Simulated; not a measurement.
# NdRu3B2, PBE: a self-consistent calculation at fixed positions

Program: an electronic-structure code (development build), plane waves with its own PAW datasets. The cell is a known structure type with other elements put in, then strained and with its atoms displaced. It was generated, and needn't be a real material.

## Input

Lengths are in Å, energies in eV and positions fractional. Keys for the starting density, mixing and convergence are left out.

```yaml
crystal:
  lattice:
    - [5.302397, 0.049842, 0.03924]
    - [-2.608034, 4.658112, -0.011681]
    - [0.022385, 0.00523, 3.025947]
  atoms:
    - { symbol: Nd, position: [0.014983, 0.980818, 0.959578] }
    - { symbol: Ru, position: [0.509736, 0.008888, 0.51412] }
    - { symbol: Ru, position: [0.528713, 0.50931, 0.487288] }
    - { symbol: Ru, position: [0.025858, 0.509806, 0.516265] }
    - { symbol: B, position: [0.323397, 0.655613, 0.022904] }
    - { symbol: B, position: [0.675379, 0.347037, 0.962817] }
kpoints:
  mp_grid: { grid: [4, 4, 6], shift: [0.0, 0.0, 0.5] }
magnetization:
  spin_polarized: false
scf:
  occupations: { method: fermi_dirac }
  lower_state_search: "off"
hamiltonian:
  pseudopotentials: { kind: paw }
  xc: pbe
basis:
  ecutwfc: 420
```

## Result

- Free energy: -25279.7117 eV per cell, -4213.2853 eV per atom (its zero depends on the PAW datasets)
- Energy extrapolated to zero smearing: -25279.5094 eV per cell
- Valence electrons: 68
- k-points at the start of the run: 48
- Spin: not polarised

Electrons near each atom are the smooth valence density's integral over a sphere (radii in Å: Nd 1.40, Ru 1.40, B 1.15). The spheres may overlap, only waves up to 11 Å⁻¹ are summed, and the values aren't ionic charges.

| Atom | Electrons |
|---|---|
| Nd 1 | 11.79 |
| Ru 2 | 15.59 |
| Ru 3 | 15.76 |
| Ru 4 | 15.79 |
| B 5 | 3.33 |
| B 6 | 3.38 |

Long-wave Fourier components of the smooth valence density, as its integral over the cell times exp(-iG·r), in electrons:

| h k l | d, Å | Re | Im |
|---|---|---|---|
| 0 1 0 | 4.682 | -5.42 | 2.06 |
| 1 0 0 | 4.651 | -4.85 | 0.07 |
| 1 -1 0 | 4.577 | -5.26 | -2.34 |
| 0 0 1 | 3.026 | -19.9 | 2.92 |
| 1 1 0 | 2.712 | -0.89 | 1.11 |
| 1 -2 0 | 2.668 | -1.26 | -1.98 |
| 2 -1 0 | 2.651 | -0.56 | 2.65 |
| 1 0 1 | 2.553 | 12.1 | 0.87 |
| 0 1 1 | 2.545 | 12.1 | 1.86 |
| 0 1 -1 | 2.538 | 11.6 | -1.67 |
| 1 -1 1 | 2.537 | 12.4 | -1.90 |
| 1 0 -1 | 2.519 | 12.0 | -3.06 |
| 1 -1 -1 | 2.511 | 11.3 | 0.10 |
| 0 2 0 | 2.341 | 25.3 | -1.52 |

This state isn't known to be the ground state.
